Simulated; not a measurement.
# S3IZr, PBE: a self-consistent calculation at fixed positions

Program: an electronic-structure code (development build), plane waves with its own PAW datasets. The cell is a crystal's, with a point defect. It was generated, and needn't be a real material.

## Input

Lengths are in Å, energies in eV and positions fractional. Keys for the starting density, mixing and convergence are left out.

```yaml
crystal:
  lattice:
    - [6.447583, -0.129824, -0.098191]
    - [-0.078086, 3.805307, -0.097935]
    - [-0.0998, -0.165494, 6.261201]
  atoms:
    - { symbol: S, position: [0.266225, 0.993017, 0.338529] }
    - { symbol: S, position: [0.743949, 0.016305, 0.674821] }
    - { symbol: I, position: [0.997298, 0.024997, 0.971586] }
    - { symbol: S, position: [0.238847, 0.505993, 0.823814] }
    - { symbol: Zr, position: [0.987238, 0.429239, 0.508619] }
kpoints:
  mp_grid: { grid: [3, 5, 3], shift: [0.5, 0.0, 0.5] }
magnetization:
  spin_polarized: false
scf:
  occupations: { method: methfessel_paxton, width: 0.0114 }
hamiltonian:
  pseudopotentials: { kind: paw }
  xc: pbe
basis:
  ecutwfc: 420
```

## Result

- Free energy: -14402.7340 eV per cell, -2880.5468 eV per atom (its zero depends on the PAW datasets)
- Energy extrapolated to zero smearing: -14402.7340 eV per cell
- Valence electrons: 47
- k-points at the start of the run: 23
- Spin: not polarised

Electrons near each atom are the smooth valence density's integral over a sphere (radii in Å: S 1.32, I 1.40, Zr 1.40). The spheres may overlap, only waves up to 11 Å⁻¹ are summed, and the values aren't ionic charges.

| Atom | Electrons |
|---|---|
| S 1 | 5.12 |
| S 2 | 5.35 |
| I 3 | 15.05 |
| S 4 | 5.26 |
| Zr 5 | 9.86 |

Long-wave Fourier components of the smooth valence density, as its integral over the cell times exp(-iG·r), in electrons:

| h k l | d, Å | Re | Im |
|---|---|---|---|
| 1 0 0 | 6.441 | 24.2 | -4.12 |
| 0 0 1 | 6.252 | 2.04 | 7.77 |
| 1 0 -1 | 4.562 | 8.68 | -5.16 |
| 1 0 1 | 4.415 | 1.37 | 1.42 |
| 0 1 0 | 3.799 | 8.69 | -5.15 |
| 1 -1 0 | 3.334 | 3.48 | 7.34 |
| 0 1 -1 | 3.326 | 11.2 | 2.45 |
| 2 0 0 | 3.220 | 8.27 | 1.26 |
| 1 1 0 | 3.214 | 5.01 | -1.65 |
| 0 1 1 | 3.173 | 12.4 | 0.23 |
| 0 0 2 | 3.126 | 11.3 | 5.14 |
| 1 -1 1 | 2.979 | 8.09 | 1.94 |
| 1 1 -1 | 2.932 | 20.5 | 1.17 |
| 1 -1 -1 | 2.906 | 21.5 | -0.28 |

This state isn't known to be the ground state.
